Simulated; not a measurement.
# GaMn3N, PBE: a self-consistent calculation at fixed positions

Program: an electronic-structure code (development build), plane waves with its own PAW datasets. The cell is a slab in vacuum. It was generated, and needn't be a real material.

## Input

Lengths are in Å, energies in eV and positions fractional. Keys for the starting density, mixing and convergence are left out.

```yaml
crystal:
  lattice:
    - [3.960733, 0.0, 0.0]
    - [-0.001414, 3.972921, 0.0]
    - [0.0, 0.0, 16.527778]
  atoms:
    - { symbol: Ga, position: [0.995692, 0.997898, 0.060538] }
    - { symbol: Mn, position: [0.505333, 0.5607, 0.062552] }
    - { symbol: Mn, position: [0.000324, 0.505925, 0.172809] }
    - { symbol: Mn, position: [0.473474, 0.986585, 0.182186] }
    - { symbol: "N", position: [0.455917, 0.476254, 0.193955] }
kpoints:
  mp_grid: { grid: [5, 5, 1], shift: [0.5, 0.5, 0.0] }
magnetization:
  spin_polarized: false
scf:
  occupations: { method: fermi_dirac }
  lower_state_search: "off"
hamiltonian:
  pseudopotentials: { kind: paw }
  xc: pbe
basis:
  ecutwfc: 420
```

## Result

- Free energy: -15859.4033 eV per cell, -3171.8807 eV per atom (its zero depends on the PAW datasets)
- Energy extrapolated to zero smearing: -15859.1895 eV per cell
- Valence electrons: 63
- k-points at the start of the run: 13
- Spin: not polarised

Electrons near each atom are the smooth valence density's integral over a sphere (radii in Å: Ga 1.40, Mn 1.40, N 1.02). The spheres may overlap, only waves up to 11 Å⁻¹ are summed, and the values aren't ionic charges.

| Atom | Electrons |
|---|---|
| Ga 1 | 11.92 |
| Mn 2 | 14.24 |
| Mn 3 | 14.74 |
| Mn 4 | 14.59 |
| N 5 | 4.88 |

Long-wave Fourier components of the smooth valence density, as the integral over the cell of the density times exp(-iG·r), in electrons:

| h k l | d, Å | Re | Im |
|---|---|---|---|
| 0 0 1 | 16.528 | 40.2 | -41.6 |
| 0 0 2 | 8.264 | -2.07 | -43.9 |
| 0 0 3 | 5.509 | -20.0 | -15.2 |
| 0 0 4 | 4.132 | -5.11 | 4.64 |
| 0 1 0 | 3.973 | -4.62 | 5.50 |
| 1 0 0 | 3.961 | -5.13 | -2.43 |
| 0 1 1 | 3.863 | 0.01 | 8.42 |
| 0 1 -1 | 3.863 | -5.02 | 0.88 |
| 1 0 1 | 3.852 | -4.51 | 3.81 |
| 1 0 -1 | 3.852 | 0.66 | -4.95 |
| 0 1 2 | 3.581 | 5.43 | 6.59 |
| 0 1 -2 | 3.581 | -2.32 | -1.24 |
| 1 0 2 | 3.572 | 1.18 | 5.18 |
| 1 0 -2 | 3.572 | 4.53 | -0.10 |

This state isn't known to be the ground state. Spin polarisation was switched off, and a magnetic state may lie much lower.
